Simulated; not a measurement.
# CeCuGa3, PBE: a self-consistent calculation at fixed positions

Program: an electronic-structure code (development build), plane waves with its own PAW datasets. The cell matches entry 4344612 of the Crystallography Open Database, at 1.014 times its volume per atom.

## Input

Lengths are in Å, energies in eV and positions fractional. Keys for the starting density, mixing and convergence are left out.

```yaml
crystal:
  lattice:
    - [0.0, 4.267963, 0.0]
    - [4.267963, 0.0, 0.0]
    - [2.133981, 2.133981, -5.24226]
  atoms:
    - { symbol: Ce, position: [0.1365, 0.1365, 0.727] }
    - { symbol: Cu, position: [0.5221, 0.5221, 0.9558] }
    - { symbol: Ga, position: [0.8858, 0.3858, 0.2284] }
    - { symbol: Ga, position: [0.3858, 0.8858, 0.2284] }
    - { symbol: Ga, position: [0.7504, 0.7504, 0.4992] }
kpoints:
  mp_grid: { grid: [5, 5, 4], shift: [0.5, 0.5, 0.0] }
magnetization:
  spin_polarized: false
scf:
  occupations: { method: fermi_dirac }
  lower_state_search: "off"
hamiltonian:
  pseudopotentials: { kind: paw }
  xc: pbe
basis:
  ecutwfc: 420
```

## Result

- Free energy: -24552.1750 eV per cell, -4910.4350 eV per atom (its zero depends on the PAW datasets)
- Energy extrapolated to zero smearing: -24552.0492 eV per cell
- Valence electrons: 70
- k-points at the start of the run: 33
- Spin: not polarised

Electrons near each atom are the smooth valence density's integral over a sphere (radii in Å: Ce 1.40, Cu 1.40, Ga 1.40). The spheres may overlap, only waves up to 11 Å⁻¹ are summed, and the values aren't ionic charges.

| Atom | Electrons |
|---|---|
| Ce 1 | 9.26 |
| Cu 2 | 18.72 |
| Ga 3 | 12.14 |
| Ga 4 | 12.14 |
| Ga 5 | 12.35 |

Long-wave Fourier components of the smooth valence density, as its integral over the cell times exp(-iG·r), in electrons:

| h k l | d, Å | Re | Im |
|---|---|---|---|
| 0 0 1 | 5.242 | 7.14 | -9.33 |
| 0 1 0 | 3.953 | -11.7 | 7.59 |
| 1 0 0 | 3.953 | -11.7 | 7.59 |
| 0 1 1 | 3.953 | -11.7 | -7.59 |
| 1 0 1 | 3.953 | -11.7 | -7.59 |
| 1 1 1 | 3.018 | 9.97 | 0.00 |
| 1 -1 0 | 3.018 | 9.97 | 0.00 |
| 0 1 -1 | 2.704 | -15.8 | -4.97 |
| 1 0 -1 | 2.704 | -15.8 | -4.97 |
| 0 1 2 | 2.704 | -15.8 | 4.97 |
| 1 0 2 | 2.704 | -15.8 | 4.97 |
| 0 0 2 | 2.621 | 0.50 | 1.79 |
| 1 1 0 | 2.615 | 1.89 | -23.7 |
| 1 1 2 | 2.615 | 1.89 | 23.7 |

This state isn't known to be the ground state.
